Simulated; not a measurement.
# ZnPd, LDA with spin-orbit coupling: a self-consistent calculation at fixed positions

Program: an electronic-structure code (development build), plane waves with its own PAW datasets. The cell is a known structure type with other elements put in, at an estimated volume. It was generated, and needn't be a real material.

## Input

Lengths are in Å, energies in eV and positions fractional. Keys for the starting density, mixing and convergence are left out.

```yaml
crystal:
  lattice:
    - [0.0, 2.25125026, 2.25125026]
    - [2.25125026, 0.0, 2.25125026]
    - [2.25125026, 2.25125026, 0.0]
  atoms:
    - { symbol: Zn, position: [0.0, 0.0, 0.0] }
    - { symbol: Pd, position: [0.5, 0.5, 0.5], spin: 1, spin_axis: [0.70711, 0.70711, 0.0] }
kpoints:
  mp_grid: { grid: [7, 7, 7], shift: [0.0, 0.0, 0.0] }
magnetization:
  noncollinear: true
  spin_orbit: true
scf:
  occupations: { method: fermi_dirac }
hamiltonian:
  pseudopotentials: { kind: paw_fr }
  xc: lda
basis:
  ecutwfc: 420
```

## Result

- Free energy: -10091.9524 eV per cell, -5045.9762 eV per atom (its zero depends on the PAW datasets)
- Energy extrapolated to zero smearing: -10091.9401 eV per cell
- Valence electrons: 30
- k-points at the start of the run: 64
- Spin: spinor wavefunctions, with every site's spin moment under 0.01 μB

Electrons near each atom are the smooth valence density's integral over a sphere (radii in Å: Zn 1.40, Pd 1.40). The spheres may overlap, only waves up to 11 Å⁻¹ are summed, and the values aren't ionic charges.

| Atom | Electrons |
|---|---|
| Zn 1 | 12.88 |
| Pd 2 | 18.03 |

Long-wave Fourier components of the smooth valence density, as its integral over the cell times exp(-iG·r), in electrons:

| h k l | d, Å | Re | Im |
|---|---|---|---|
| 0 0 1 | 2.599 | -2.52 | 0.00 |
| 0 1 0 | 2.599 | -2.52 | 0.00 |
| 1 0 0 | 2.599 | -2.52 | 0.00 |
| 1 1 1 | 2.599 | -2.52 | 0.00 |
| 0 1 1 | 2.251 | 15.7 | 0.00 |
| 1 0 1 | 2.251 | 15.7 | 0.00 |
| 1 1 0 | 2.251 | 15.7 | 0.00 |
| 1 2 1 | 1.592 | 9.97 | 0.00 |
| 2 1 1 | 1.592 | 9.97 | 0.00 |
| 0 1 -1 | 1.592 | 9.97 | 0.00 |
| 1 0 -1 | 1.592 | 9.97 | 0.00 |
| 1 1 2 | 1.592 | 9.97 | 0.00 |
| 1 -1 0 | 1.592 | 9.97 | 0.00 |
| 0 1 2 | 1.358 | 1.08 | 0.00 |

This state isn't known to be the ground state.
